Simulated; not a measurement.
# Ca2Cu4O6, RPBE: a self-consistent calculation at fixed positions

Program: an electronic-structure code (development build), plane waves with its own PAW datasets. The cell matches entry 2002243 of the Crystallography Open Database, at 1.000 times its volume per atom.

## Input

Lengths are in Å, energies in eV and positions fractional. Keys for the starting density, mixing and convergence are left out.

```yaml
crystal:
  lattice:
    - [9.85023851, 0.0, 0.0]
    - [0.0, 4.11009952, 0.0]
    - [0.0, 0.0, 3.47008402]
  atoms:
    - { symbol: Ca, position: [0.25, 0.25, 0.3433] }
    - { symbol: Ca, position: [0.75, 0.75, 0.6567] }
    - { symbol: Cu, position: [0.084, 0.75, 0.8466] }
    - { symbol: Cu, position: [0.416, 0.75, 0.8466] }
    - { symbol: Cu, position: [0.584, 0.25, 0.1534] }
    - { symbol: Cu, position: [0.916, 0.25, 0.1534] }
    - { symbol: O, position: [0.079, 0.25, 0.871] }
    - { symbol: O, position: [0.421, 0.25, 0.871] }
    - { symbol: O, position: [0.579, 0.75, 0.129] }
    - { symbol: O, position: [0.921, 0.75, 0.129] }
    - { symbol: O, position: [0.25, 0.75, 0.585] }
    - { symbol: O, position: [0.75, 0.25, 0.415] }
kpoints:
  mp_grid: { grid: [2, 5, 5], shift: [0.5, 0.0, 0.5] }
magnetization:
  spin_polarized: false
scf:
  occupations: { method: fermi_dirac, width: 0.0203 }
  lower_state_search: "off"
hamiltonian:
  pseudopotentials: { kind: paw }
  xc: rpbe
basis:
  ecutwfc: 420
```

## Result

- Free energy: -33579.7012 eV per cell, -2798.3084 eV per atom (its zero depends on the PAW datasets)
- Energy extrapolated to zero smearing: -33579.6973 eV per cell
- Valence electrons: 132
- k-points at the start of the run: 9
- Spin: not polarised

Electrons near each atom are the smooth valence density's integral over a sphere (radii in Å: Ca 1.40, Cu 1.40, O 0.95). The spheres may overlap, only waves up to 11 Å⁻¹ are summed, and the values aren't ionic charges.

| Atom | Electrons |
|---|---|
| Ca 1 | 8.81 |
| Ca 2 | 8.81 |
| Cu 3 | 19.11 |
| Cu 4 | 19.11 |
| Cu 5 | 19.11 |
| Cu 6 | 19.11 |
| O 7 | 5.67 |
| O 8 | 5.67 |
| O 9 | 5.67 |
| O 10 | 5.67 |
| O 11 | 5.73 |
| O 12 | 5.73 |

Long-wave Fourier components of the smooth valence density, as its integral over the cell times exp(-iG·r), in electrons:

| h k l | d, Å | Re | Im |
|---|---|---|---|
| 2 0 0 | 4.925 | 18.8 | 0.00 |
| 1 1 0 | 3.793 | 18.9 | 0.00 |
| 1 -1 0 | 3.793 | -18.9 | 0.00 |
| 0 0 1 | 3.470 | 32.9 | 0.00 |
| 1 0 1 | 3.273 | 26.0 | 0.00 |
| 1 0 -1 | 3.273 | -26.0 | 0.00 |
| 2 0 1 | 2.837 | 35.8 | 0.00 |
| 2 0 -1 | 2.837 | 35.8 | 0.00 |
| 0 1 1 | 2.651 | -45.5 | 0.00 |
| 0 1 -1 | 2.651 | 45.5 | 0.00 |
| 3 1 0 | 2.565 | 39.5 | 0.00 |
| 3 -1 0 | 2.565 | -39.5 | 0.00 |
| 1 1 1 | 2.560 | 8.69 | 0.00 |
| 1 1 -1 | 2.560 | 8.69 | 0.00 |

This state isn't known to be the ground state.
